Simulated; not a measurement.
# Yb, PBE: a self-consistent calculation at fixed positions

Program: an electronic-structure code (development build), plane waves with its own PAW datasets. The cell is a known structure type with other elements put in, then strained and with its atoms displaced. It was generated, and needn't be a real material.

## Input

Lengths are in Å, energies in eV and positions fractional. Keys for the starting density, mixing and convergence are left out.

```yaml
crystal:
  lattice:
    - [-2.134081, 2.039825, 2.152591]
    - [2.119234, -2.126288, 2.224207]
    - [2.127094, 2.119301, -2.239054]
  atoms:
    - { symbol: Yb, position: [0.974169, 0.055494, 0.978912] }
kpoints:
  mp_grid: { grid: [6, 6, 6], shift: [0.0, 0.5, 0.5] }
magnetization:
  spin_polarized: false
scf:
  occupations: { method: fermi_dirac, width: 0.0876 }
  lower_state_search: "off"
hamiltonian:
  pseudopotentials: { kind: paw }
  xc: pbe
basis:
  ecutwfc: 420
```

## Result

- Free energy: -13795.0270 eV per cell, -13795.0270 eV per atom (its zero depends on the PAW datasets)
- Energy extrapolated to zero smearing: -13794.9963 eV per cell
- Valence electrons: 24
- k-points at the start of the run: 108
- Spin: not polarised

Electrons near each atom are the smooth valence density's integral over a sphere (radii in Å: Yb 1.40). The spheres may overlap, only waves up to 11 Å⁻¹ are summed, and the values aren't ionic charges.

| Atom | Electrons |
|---|---|
| Yb 1 | 21.97 |

Long-wave Fourier components of the smooth valence density, as its integral over the cell times exp(-iG·r), in electrons:

| h k l | d, Å | Re | Im |
|---|---|---|---|
| 0 1 -1 | 3.076 | 14.8 | -7.70 |
| 1 0 -1 | 3.057 | 16.6 | 0.49 |
| 0 1 0 | 3.036 | 15.5 | -5.65 |
| 1 -1 0 | 2.976 | 14.3 | 7.99 |
| 0 0 1 | 2.965 | 16.2 | 2.15 |
| 1 0 0 | 2.954 | 16.1 | 2.63 |
| 1 1 -1 | 2.187 | 12.5 | -4.12 |
| 1 -1 -1 | 2.123 | 11.9 | 4.73 |
| 1 -1 1 | 2.078 | 10.0 | 7.51 |
| 1 1 -2 | 1.789 | 9.45 | -4.58 |
| 0 2 -1 | 1.783 | 7.06 | -7.71 |
| 1 0 -2 | 1.749 | 10.1 | -1.05 |
| 1 -2 0 | 1.745 | 6.63 | 7.70 |
| 2 0 -1 | 1.742 | 9.95 | 1.93 |

This state isn't known to be the ground state.
